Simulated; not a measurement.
# TeO2Pr2, revPBE: a self-consistent calculation at fixed positions

Program: an electronic-structure code (development build), plane waves with its own PAW datasets. The cell is a known structure type with other elements put in, at an estimated volume. It was generated, and needn't be a real material.

## Input

Lengths are in Å, energies in eV and positions fractional. Keys for the starting density, mixing and convergence are left out.

```yaml
crystal:
  lattice:
    - [0.0, 4.109982, 0.0]
    - [4.109982, 0.0, 0.0]
    - [2.054991, 2.054991, -6.510938]
  atoms:
    - { symbol: Te, position: [0.0, 0.0, 0.0] }
    - { symbol: O, position: [0.25, 0.75, 0.5] }
    - { symbol: O, position: [0.75, 0.25, 0.5] }
    - { symbol: Pr, position: [0.34045, 0.34045, 0.3191] }
    - { symbol: Pr, position: [0.65955, 0.65955, 0.6809] }
kpoints:
  mp_grid: { grid: [5, 5, 3], shift: [0.5, 0.5, 0.0] }
magnetization:
  spin_polarized: false
scf:
  occupations: { method: gaussian, width: 0.088 }
  lower_state_search: "off"
hamiltonian:
  pseudopotentials: { kind: paw }
  xc: revpbe
basis:
  ecutwfc: 420
```

## Result

- Free energy: -22014.6304 eV per cell, -4402.9261 eV per atom (its zero depends on the PAW datasets)
- Energy extrapolated to zero smearing: -22014.5331 eV per cell
- Valence electrons: 54
- k-points at the start of the run: 24
- Spin: not polarised

Electrons near each atom are the smooth valence density's integral over a sphere (radii in Å: Te 1.40, O 0.95, Pr 1.40). The spheres may overlap, only waves up to 11 Å⁻¹ are summed, and the values aren't ionic charges.

| Atom | Electrons |
|---|---|
| Te 1 | 14.15 |
| O 2 | 5.68 |
| O 3 | 5.68 |
| Pr 4 | 10.43 |
| Pr 5 | 10.43 |

Long-wave Fourier components of the smooth valence density, as its integral over the cell times exp(-iG·r), in electrons:

| h k l | d, Å | Re | Im |
|---|---|---|---|
| 0 0 1 | 6.511 | -6.15 | 0.00 |
| 0 1 0 | 3.919 | 3.35 | 0.00 |
| 0 1 1 | 3.919 | 3.35 | 0.00 |
| 1 0 0 | 3.919 | 3.35 | 0.00 |
| 1 0 1 | 3.919 | 3.35 | 0.00 |
| 0 0 2 | 3.256 | 11.5 | 0.00 |
| 0 1 2 | 2.984 | 20.5 | 0.00 |
| 0 1 -1 | 2.984 | 20.5 | 0.00 |
| 1 0 2 | 2.984 | 20.5 | 0.00 |
| 1 0 -1 | 2.984 | 20.5 | 0.00 |
| 1 1 1 | 2.906 | 10.9 | 0.00 |
| 1 -1 0 | 2.906 | 10.9 | 0.00 |
| 1 1 0 | 2.654 | 12.7 | 0.00 |
| 1 1 2 | 2.654 | 12.7 | 0.00 |

This state isn't known to be the ground state.
